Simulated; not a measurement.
# PrSe, revPBE with spin-orbit coupling: a self-consistent calculation at fixed positions

Program: an electronic-structure code (development build), plane waves with its own PAW datasets. The cell matches entry 1538158 of the Crystallography Open Database, at 1.005 times its volume per atom.

## Input

Lengths are in Å, energies in eV and positions fractional. Keys for the starting density, mixing and convergence are left out.

```yaml
crystal:
  lattice:
    - [0.0, 2.977082, 2.977082]
    - [2.977082, 0.0, 2.977082]
    - [2.977082, 2.977082, 0.0]
  atoms:
    - { symbol: Pr, position: [0.0, 0.0, 0.0], spin: 2, spin_axis: [0.68136, -0.58727, 0.43688] }
    - { symbol: Se, position: [0.5, 0.5, 0.5] }
kpoints:
  mp_grid: { grid: [5, 5, 5], shift: [0.0, 0.0, 0.0] }
magnetization:
  noncollinear: true
  spin_orbit: true
scf:
  occupations: { method: methfessel_paxton, width: 0.0848 }
hamiltonian:
  pseudopotentials: { kind: paw_fr }
  xc: revpbe
basis:
  ecutwfc: 420
```

## Result

- Free energy: -12425.5533 eV per cell, -6212.7767 eV per atom (its zero depends on the PAW datasets)
- Energy extrapolated to zero smearing: -12425.5538 eV per cell
- Valence electrons: 29
- k-points at the start of the run: 63
- Spin: spinor wavefunctions
- Total spin moment of the cell: about (1.5, -1.4, 1.4) μB

Electrons near each atom are the smooth valence density's integral over a sphere (radii in Å: Pr 1.40, Se 1.40). The spheres may overlap, only waves up to 11 Å⁻¹ are summed, and the values aren't ionic charges. The spin moments are the program's own, under a smooth weight round each atom that overlaps its neighbours', so an atom can show some of a neighbour's spin and they needn't add up to the total.

| Atom | Electrons | Spin moment (x, y, z), μB |
|---|---|---|
| Pr 1 | 10.49 | 1.25, -1.16, 1.12 |
| Se 2 | 15.26 | -0.01, 0.01, -0.01 |

Long-wave Fourier components of the smooth valence density, as its integral over the cell times exp(-iG·r), in electrons:

| h k l | d, Å | Re | Im |
|---|---|---|---|
| 0 0 1 | 3.438 | -5.13 | 0.00 |
| 0 1 0 | 3.438 | -5.13 | 0.00 |
| 1 0 0 | 3.438 | -5.13 | 0.00 |
| 1 1 1 | 3.438 | -5.13 | 0.00 |
| 0 1 1 | 2.977 | 16.5 | 0.00 |
| 1 0 1 | 2.977 | 16.5 | 0.00 |
| 1 1 0 | 2.977 | 16.5 | 0.00 |
| 0 1 -1 | 2.105 | 11.1 | 0.00 |
| 1 0 -1 | 2.105 | 11.1 | 0.00 |
| 1 1 2 | 2.105 | 11.1 | 0.00 |
| 1 2 1 | 2.105 | 11.1 | 0.00 |
| 1 -1 0 | 2.105 | 11.1 | 0.00 |
| 2 1 1 | 2.105 | 11.1 | 0.00 |
| 0 1 2 | 1.795 | -5.14 | 0.00 |

A later search on this cell and these settings reached a lower state, so the state above isn't the ground state. An open f shell has many self-consistent states, and a run often ends in a higher one.
